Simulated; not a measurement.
# Lu3SiGa2O3, r2SCAN: a self-consistent calculation at fixed positions

Program: an electronic-structure code (development build), plane waves with its own PAW datasets. The cell is a known structure type with other elements put in, at an estimated volume. It was generated, and needn't be a real material.

## Input

Lengths are in Å, energies in eV and positions fractional. Keys for the starting density, mixing and convergence are left out.

```yaml
crystal:
  lattice:
    - [3.32717, 5.762826, 0.0]
    - [-3.32717, 5.762826, 0.0]
    - [0.0, 0.0, 4.060919]
  atoms:
    - { symbol: Lu, position: [0.566, 0.434, 0.5] }
    - { symbol: Lu, position: [0.434, 0.0, 0.5] }
    - { symbol: Lu, position: [0.0, 0.566, 0.5] }
    - { symbol: Si, position: [0.0, 0.0, 0.5] }
    - { symbol: Ga, position: [0.3333, 0.3334, 0.0] }
    - { symbol: Ga, position: [0.6667, 0.6666, 0.0] }
    - { symbol: O, position: [0.249, 0.751, 0.0] }
    - { symbol: O, position: [0.751, 0.0, 0.0] }
    - { symbol: O, position: [0.0, 0.249, 0.0] }
kpoints:
  mp_grid: { grid: [3, 3, 5], shift: [0.0, 0.0, 0.0] }
magnetization:
  spin_polarized: false
scf:
  occupations: { method: tetrahedron }
  lower_state_search: "off"
hamiltonian:
  pseudopotentials: { kind: paw }
  xc: r2scan
basis:
  ecutwfc: 500
```

## Result

- Free energy: -54151.4775 eV per cell, -6016.8308 eV per atom (its zero depends on the PAW datasets)
- Valence electrons: 123
- k-points at the start of the run: 12
- Spin: not polarised

Electrons near each atom are the smooth valence density's integral over a sphere (radii in Å: Lu 1.40, Si 1.40, Ga 1.40, O 0.95). The spheres may overlap, only waves up to 11 Å⁻¹ are summed, and the values aren't ionic charges.

| Atom | Electrons |
|---|---|
| Lu 1 | 22.83 |
| Lu 2 | 22.83 |
| Lu 3 | 22.83 |
| Si 4 | 2.87 |
| Ga 5 | 12.19 |
| Ga 6 | 12.19 |
| O 7 | 5.41 |
| O 8 | 5.41 |
| O 9 | 5.41 |

Long-wave Fourier components of the smooth valence density, as its integral over the cell times exp(-iG·r), in electrons:

| h k l | d, Å | Re | Im |
|---|---|---|---|
| 0 1 0 | 5.763 | -21.4 | 0.00 |
| 1 0 0 | 5.763 | -21.4 | 0.00 |
| 1 1 0 | 5.763 | -21.4 | 0.00 |
| 0 0 1 | 4.061 | -25.1 | 0.00 |
| 1 2 0 | 3.327 | -4.78 | -18.5 |
| 1 -1 0 | 3.327 | -4.78 | -18.5 |
| 2 1 0 | 3.327 | -4.79 | 18.5 |
| 0 1 1 | 3.320 | 9.03 | 0.00 |
| 0 1 -1 | 3.320 | 9.03 | 0.00 |
| 1 0 1 | 3.320 | 9.04 | 0.00 |
| 1 0 -1 | 3.320 | 9.04 | 0.00 |
| 1 1 1 | 3.320 | 9.04 | 0.00 |
| 1 1 -1 | 3.320 | 9.04 | 0.00 |
| 0 2 0 | 2.881 | 26.8 | 0.00 |

This state isn't known to be the ground state.
